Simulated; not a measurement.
# Tb2Cl2O4H4, PBE: a self-consistent calculation at fixed positions

Program: an electronic-structure code (development build), plane waves with its own PAW datasets. The cell matches entry 4315693 of the Crystallography Open Database, at 1.027 times its volume per atom.

## Input

Lengths are in Å, energies in eV and positions fractional. Keys for the starting density, mixing and convergence are left out.

```yaml
crystal:
  lattice:
    - [6.206215, 0.0, 0.0]
    - [0.0, 3.741646, 0.0]
    - [-2.328327, 0.0, 6.301721]
  atoms:
    - { symbol: Tb, position: [0.29844, 0.25, 0.1233] }
    - { symbol: Tb, position: [0.70156, 0.75, 0.8767] }
    - { symbol: Cl, position: [0.2416, 0.75, 0.4347] }
    - { symbol: Cl, position: [0.7584, 0.25, 0.5653] }
    - { symbol: O, position: [0.1009, 0.75, 0.9135] }
    - { symbol: O, position: [0.8991, 0.25, 0.0865] }
    - { symbol: H, position: [0.1189, 0.75, 0.773] }
    - { symbol: H, position: [0.8811, 0.25, 0.227] }
    - { symbol: O, position: [0.5619, 0.75, 0.1646] }
    - { symbol: O, position: [0.4381, 0.25, 0.8354] }
    - { symbol: H, position: [0.687, 0.75, 0.3042] }
    - { symbol: H, position: [0.313, 0.25, 0.6958] }
kpoints:
  mp_grid: { grid: [3, 5, 3], shift: [0.0, 0.0, 0.5] }
magnetization:
  spin_polarized: false
scf:
  occupations: { method: fermi_dirac }
  lower_state_search: "off"
hamiltonian:
  pseudopotentials: { kind: paw }
  xc: pbe
basis:
  ecutwfc: 420
```

## Result

- Free energy: -24382.4630 eV per cell, -2031.8719 eV per atom (its zero depends on the PAW datasets)
- Energy extrapolated to zero smearing: -24381.6540 eV per cell
- Valence electrons: 80
- k-points at the start of the run: 15
- Spin: not polarised

Electrons near each atom are the smooth valence density's integral over a sphere (radii in Å: Tb 1.40, Cl 1.28, O 0.95, H 0.66). The spheres may overlap, only waves up to 11 Å⁻¹ are summed, and the values aren't ionic charges.

| Atom | Electrons |
|---|---|
| Tb 1 | 16.73 |
| Tb 2 | 16.73 |
| Cl 3 | 6.23 |
| Cl 4 | 6.23 |
| O 5 | 5.84 |
| O 6 | 5.84 |
| H 7 | 1.00 |
| H 8 | 1.00 |
| O 9 | 5.83 |
| O 10 | 5.83 |
| H 11 | 1.00 |
| H 12 | 1.00 |

Long-wave Fourier components of the smooth valence density, as its integral over the cell times exp(-iG·r), in electrons:

| h k l | d, Å | Re | Im |
|---|---|---|---|
| 0 0 1 | 6.302 | 27.6 | 0.00 |
| 1 0 0 | 5.822 | -9.81 | 0.00 |
| 1 0 -1 | 5.286 | 11.5 | 0.00 |
| 1 0 1 | 3.687 | -16.7 | 0.00 |
| 1 0 -2 | 3.289 | 17.4 | 0.00 |
| 0 1 1 | 3.217 | -10.7 | 0.00 |
| 0 1 -1 | 3.217 | 10.7 | 0.00 |
| 0 0 2 | 3.151 | 3.77 | 0.00 |
| 1 1 0 | 3.148 | -13.6 | 0.00 |
| 1 -1 0 | 3.148 | 13.6 | 0.00 |
| 2 0 -1 | 3.080 | -9.65 | 0.00 |
| 1 1 -1 | 3.054 | -12.1 | 0.00 |
| 1 -1 -1 | 3.054 | 12.1 | 0.00 |
| 2 0 0 | 2.911 | -16.9 | 0.00 |

This state isn't known to be the ground state.
